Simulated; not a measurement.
# Li4Ca2, PBE: a self-consistent calculation at fixed positions

Program: an electronic-structure code (development build), plane waves with its own PAW datasets. The cell is a crystal's, with a point defect. It was generated, and needn't be a real material.

## Input

Lengths are in Å, energies in eV and positions fractional. Keys for the starting density, mixing and convergence are left out.

```yaml
crystal:
  lattice:
    - [-0.014394, 4.450438, 4.334434]
    - [4.484347, -0.107091, 4.427131]
    - [4.359474, 4.418262, 0.017782]
  atoms:
    - { symbol: Li, position: [0.643901, 0.627621, 0.627354] }
    - { symbol: Li, position: [0.112748, 0.580197, 0.642987] }
    - { symbol: Li, position: [0.594387, 0.645365, 0.122089] }
    - { symbol: Ca, position: [0.635519, 0.067215, 0.677845] }
    - { symbol: Ca, position: [0.0008, 0.059869, 0.009381] }
    - { symbol: Li, position: [0.21078, 0.25935, 0.251074] }
kpoints:
  mp_grid: { grid: [4, 4, 4], shift: [0.5, 0.5, 0.5] }
magnetization:
  spin_polarized: false
scf:
  occupations: { method: gaussian, width: 0.0649 }
  lower_state_search: "off"
hamiltonian:
  pseudopotentials: { kind: paw }
  xc: pbe
basis:
  ecutwfc: 420
```

## Result

- Free energy: -4451.3106 eV per cell, -741.8851 eV per atom (its zero depends on the PAW datasets)
- Energy extrapolated to zero smearing: -4451.3059 eV per cell
- Valence electrons: 32
- k-points at the start of the run: 32
- Spin: not polarised

Electrons near each atom are the smooth valence density's integral over a sphere (radii in Å: Li 1.40, Ca 1.40). The spheres may overlap, only waves up to 11 Å⁻¹ are summed, and the values aren't ionic charges.

| Atom | Electrons |
|---|---|
| Li 1 | 2.50 |
| Li 2 | 2.51 |
| Li 3 | 2.52 |
| Ca 4 | 8.41 |
| Ca 5 | 8.34 |
| Li 6 | 2.38 |

Long-wave Fourier components of the smooth valence density, as its integral over the cell times exp(-iG·r), in electrons:

| h k l | d, Å | Re | Im |
|---|---|---|---|
| 0 1 0 | 5.239 | 8.90 | -3.61 |
| 1 0 0 | 5.093 | 1.57 | 5.06 |
| 1 1 1 | 5.075 | 0.05 | -8.67 |
| 0 0 1 | 5.046 | 2.87 | 5.98 |
| 1 0 1 | 4.486 | 1.46 | -5.41 |
| 0 1 1 | 4.426 | 4.54 | 2.01 |
| 1 1 0 | 4.370 | 1.30 | 1.32 |
| 1 -1 0 | 3.201 | 3.69 | 5.79 |
| 0 1 -1 | 3.156 | 4.58 | -4.54 |
| 1 2 1 | 3.149 | 1.91 | -4.62 |
| 2 1 1 | 3.105 | 10.8 | -1.84 |
| 1 1 2 | 3.103 | 10.4 | -4.08 |
| 1 0 -1 | 3.072 | 11.1 | 1.40 |
| 1 -1 1 | 2.737 | 6.80 | -6.08 |

This state isn't known to be the ground state.
